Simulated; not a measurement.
# Ni4SeS3Sb4, LDA: a self-consistent calculation at fixed positions

Program: an electronic-structure code (development build), plane waves with its own PAW datasets. The cell is a crystal's, with a point defect. It was generated, and needn't be a real material.

## Input

Lengths are in Å, energies in eV and positions fractional. Keys for the starting density, mixing and convergence are left out.

```yaml
crystal:
  lattice:
    - [5.873115, 0.054066, -0.007725]
    - [0.054066, 5.963535, -0.007412]
    - [-0.007725, -0.007412, 5.943151]
  atoms:
    - { symbol: Ni, position: [0.979887, 0.979566, 0.982761] }
    - { symbol: Ni, position: [0.530328, 0.040978, 0.480434] }
    - { symbol: Ni, position: [0.487551, 0.517543, 0.016846] }
    - { symbol: Ni, position: [0.02945, 0.491017, 0.523167] }
    - { symbol: Se, position: [0.375187, 0.377342, 0.399179] }
    - { symbol: S, position: [0.112613, 0.604601, 0.884891] }
    - { symbol: S, position: [0.870049, 0.115098, 0.608499] }
    - { symbol: S, position: [0.610404, 0.896023, 0.099112] }
    - { symbol: Sb, position: [0.634396, 0.624421, 0.626095] }
    - { symbol: Sb, position: [0.888013, 0.371852, 0.129103] }
    - { symbol: Sb, position: [0.137361, 0.884843, 0.395106] }
    - { symbol: Sb, position: [0.365629, 0.122255, 0.878953] }
kpoints:
  mp_grid: { grid: [3, 3, 3], shift: [0.0, 0.5, 0.5] }
magnetization:
  spin_polarized: false
scf:
  occupations: { method: fermi_dirac, width: 0.0142 }
  lower_state_search: "off"
hamiltonian:
  pseudopotentials: { kind: paw }
  xc: lda
basis:
  ecutwfc: 420
```

## Result

- Free energy: -56432.5693 eV per cell, -4702.7141 eV per atom (its zero depends on the PAW datasets)
- Energy extrapolated to zero smearing: -56432.5667 eV per cell
- Valence electrons: 166
- k-points at the start of the run: 14
- Spin: not polarised

Electrons near each atom are the smooth valence density's integral over a sphere (radii in Å: Ni 1.38, Se 1.40, S 1.32, Sb 1.40). The spheres may overlap, only waves up to 11 Å⁻¹ are summed, and the values aren't ionic charges.

| Atom | Electrons |
|---|---|
| Ni 1 | 17.84 |
| Ni 2 | 18.09 |
| Ni 3 | 17.81 |
| Ni 4 | 18.05 |
| Se 5 | 15.36 |
| S 6 | 5.43 |
| S 7 | 5.46 |
| S 8 | 5.44 |
| Sb 9 | 13.22 |
| Sb 10 | 13.22 |
| Sb 11 | 13.21 |
| Sb 12 | 13.27 |

Long-wave Fourier components of the smooth valence density, as its integral over the cell times exp(-iG·r), in electrons:

| h k l | d, Å | Re | Im |
|---|---|---|---|
| 0 1 0 | 5.963 | -6.33 | -9.09 |
| 0 0 1 | 5.943 | -8.59 | -3.79 |
| 1 0 0 | 5.872 | -5.83 | -7.12 |
| 1 1 0 | 4.223 | -0.83 | 4.77 |
| 0 1 -1 | 4.215 | 11.0 | -4.06 |
| 0 1 1 | 4.204 | -0.57 | 2.01 |
| 1 0 -1 | 4.183 | 8.70 | 8.40 |
| 1 0 1 | 4.172 | 1.22 | 2.92 |
| 1 -1 0 | 4.146 | 8.75 | -8.12 |
| 1 1 -1 | 3.448 | 30.7 | -1.67 |
| 1 1 1 | 3.437 | 39.5 | -21.4 |
| 1 -1 -1 | 3.401 | 29.7 | -3.62 |
| 1 -1 1 | 3.400 | 32.4 | 7.60 |
| 0 2 0 | 2.981 | 54.9 | 3.48 |

This state isn't known to be the ground state.
